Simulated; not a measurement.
# U2Se2O2, PBE +U: a self-consistent calculation at fixed positions

Program: an electronic-structure code (development build), plane waves with its own PAW datasets. The cell matches entry 1563684 of the Crystallography Open Database, at 1.006 times its volume per atom.

## Input

Lengths are in Å, energies in eV and positions fractional. Keys for the starting density, mixing and convergence are left out.

```yaml
crystal:
  lattice:
    - [3.90123181, 0.0, 0.0]
    - [0.0, 3.90123181, 0.0]
    - [0.0, 0.0, 6.98476399]
  atoms:
    - { symbol: U, position: [0.25, 0.25, 0.18984], spin: 2.0 }
    - { symbol: U, position: [0.75, 0.75, 0.81016], spin: 2.0 }
    - { symbol: Se, position: [0.25, 0.25, 0.6327] }
    - { symbol: Se, position: [0.75, 0.75, 0.3673] }
    - { symbol: O, position: [0.75, 0.25, 0.0] }
    - { symbol: O, position: [0.25, 0.75, 0.0] }
kpoints:
  mp_grid: { grid: [5, 5, 3], shift: [0.0, 0.0, 0.5] }
magnetization:
  spin_polarized: true
scf:
  occupations: { method: gaussian, width: 0.1017 }
hamiltonian:
  pseudopotentials: { kind: paw }
  xc: pbe
  hubbard:
    projectors: all-electron-ortho-atomic
    sites: [{ species: U, l: f, u_eff: 5.54 }]
basis:
  ecutwfc: 420
```

## Result

- Free energy: -40258.6639 eV per cell, -6709.7773 eV per atom (its zero depends on the PAW datasets)
- Energy extrapolated to zero smearing: -40258.6638 eV per cell
- Valence electrons: 72
- k-points at the start of the run: 38 (the crystal's symmetry wasn't imposed)
- Spin: collinear
- Total spin moment of the cell: about 4.0 μB

Electrons near each atom are the smooth valence density's integral over a sphere (radii in Å: U 1.40, Se 1.40, O 0.95). The spheres may overlap, only waves up to 11 Å⁻¹ are summed, and the values aren't ionic charges. The spin moments are the program's own, from other spheres that don't overlap.

| Atom | Electrons | Spin moment, μB |
|---|---|---|
| U 1 | 10.76 | 1.74 |
| U 2 | 10.76 | 1.74 |
| Se 3 | 15.19 | -0.05 |
| Se 4 | 15.19 | -0.04 |
| O 5 | 5.77 | -0.02 |
| O 6 | 5.77 | -0.02 |

Long-wave Fourier components of the smooth valence density, as the integral over the cell of the density times exp(-iG·r), in electrons:

| h k l | d, Å | Re | Im |
|---|---|---|---|
| 0 0 1 | 6.985 | -0.09 | 0.00 |
| 1 0 0 | 3.901 | 0.00 | -0.02 |
| 0 0 2 | 3.492 | -2.41 | -0.02 |
| 0 1 1 | 3.406 | 5.40 | -0.02 |
| 0 1 -1 | 3.406 | -5.40 | -0.02 |
| 1 0 1 | 3.406 | 5.40 | -0.02 |
| 1 0 -1 | 3.406 | -5.40 | -0.02 |
| 1 1 0 | 2.759 | -21.4 | 0.00 |
| 1 -1 0 | 2.759 | 21.5 | 0.00 |
| 0 1 2 | 2.602 | -25.3 | -0.01 |
| 0 1 -2 | 2.602 | 25.3 | -0.01 |
| 1 0 2 | 2.602 | -25.3 | -0.01 |
| 1 0 -2 | 2.602 | 25.3 | -0.01 |
| 1 1 1 | 2.566 | 18.2 | -0.01 |

This state isn't known to be the ground state. An open f shell has many self-consistent states, and a run often ends in a higher one.
